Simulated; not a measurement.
# Yb2H2Br2, a composed functional +U: a self-consistent calculation at fixed positions

Program: an electronic-structure code (development build), plane waves with its own PAW datasets. The cell is a known structure type with other elements put in, at an estimated volume. It was generated, and needn't be a real material.

## Input

Lengths are in Å, energies in eV and positions fractional. Keys for the starting density, mixing and convergence are left out.

```yaml
crystal:
  lattice:
    - [4.289803, 0.0, 0.0]
    - [0.0, 4.289803, 0.0]
    - [0.0, 0.0, 6.981739]
  atoms:
    - { symbol: Yb, position: [0.0, 0.5, 0.175] }
    - { symbol: Yb, position: [0.5, 0.0, 0.825] }
    - { symbol: H, position: [0.0, 0.0, 0.0] }
    - { symbol: H, position: [0.5, 0.5, 0.0] }
    - { symbol: Br, position: [0.0, 0.5, 0.67] }
    - { symbol: Br, position: [0.5, 0.0, 0.33] }
kpoints:
  mp_grid: { grid: [4, 4, 3], shift: [0.0, 0.0, 0.0] }
magnetization:
  spin_polarized: false
scf:
  occupations: { method: fermi_dirac }
hamiltonian:
  pseudopotentials: { kind: paw }
  xc: { exchange: rpbe, correlation: none }
  hubbard:
    projectors: all-electron-ortho-atomic
    sites: [{ species: Br, l: p, u_eff: 4.38 }]
basis:
  ecutwfc: 420
```

## Result

- Free energy: -32908.7246 eV per cell, -5484.7874 eV per atom (its zero depends on the PAW datasets)
- Energy extrapolated to zero smearing: -32908.7140 eV per cell
- Valence electrons: 64
- k-points at the start of the run: 12
- Spin: not polarised

Electrons near each atom are the smooth valence density's integral over a sphere (radii in Å: Yb 1.40, H 0.66, Br 1.40). The spheres may overlap, only waves up to 11 Å⁻¹ are summed, and the values aren't ionic charges.

| Atom | Electrons |
|---|---|
| Yb 1 | 21.93 |
| Yb 2 | 21.93 |
| H 3 | 0.68 |
| H 4 | 0.68 |
| Br 5 | 6.23 |
| Br 6 | 6.23 |

Eigenvalues of the Hubbard occupation matrices (for one spin):

- Br 5 4p: 0.91 0.91 0.92
- Br 6 4p: 0.91 0.91 0.92

Long-wave Fourier components of the smooth valence density, as its integral over the cell times exp(-iG·r), in electrons:

| h k l | d, Å | Re | Im |
|---|---|---|---|
| 0 0 1 | 6.982 | 16.1 | 0.00 |
| 0 1 1 | 3.655 | 0.00 | 25.4 |
| 0 1 -1 | 3.655 | 0.00 | -25.4 |
| 1 0 1 | 3.655 | 0.00 | -25.4 |
| 1 0 -1 | 3.655 | 0.00 | 25.4 |
| 0 0 2 | 3.491 | -23.1 | 0.00 |
| 1 1 0 | 3.033 | -37.5 | 0.00 |
| 1 -1 0 | 3.033 | -37.5 | 0.00 |
| 1 1 1 | 2.782 | -10.4 | 0.00 |
| 1 1 -1 | 2.782 | -10.4 | 0.00 |
| 1 -1 1 | 2.782 | -10.4 | 0.00 |
| 1 -1 -1 | 2.782 | -10.4 | 0.00 |
| 0 1 2 | 2.708 | 0.00 | 29.2 |
| 0 1 -2 | 2.708 | 0.00 | -29.2 |

This state isn't known to be the ground state.
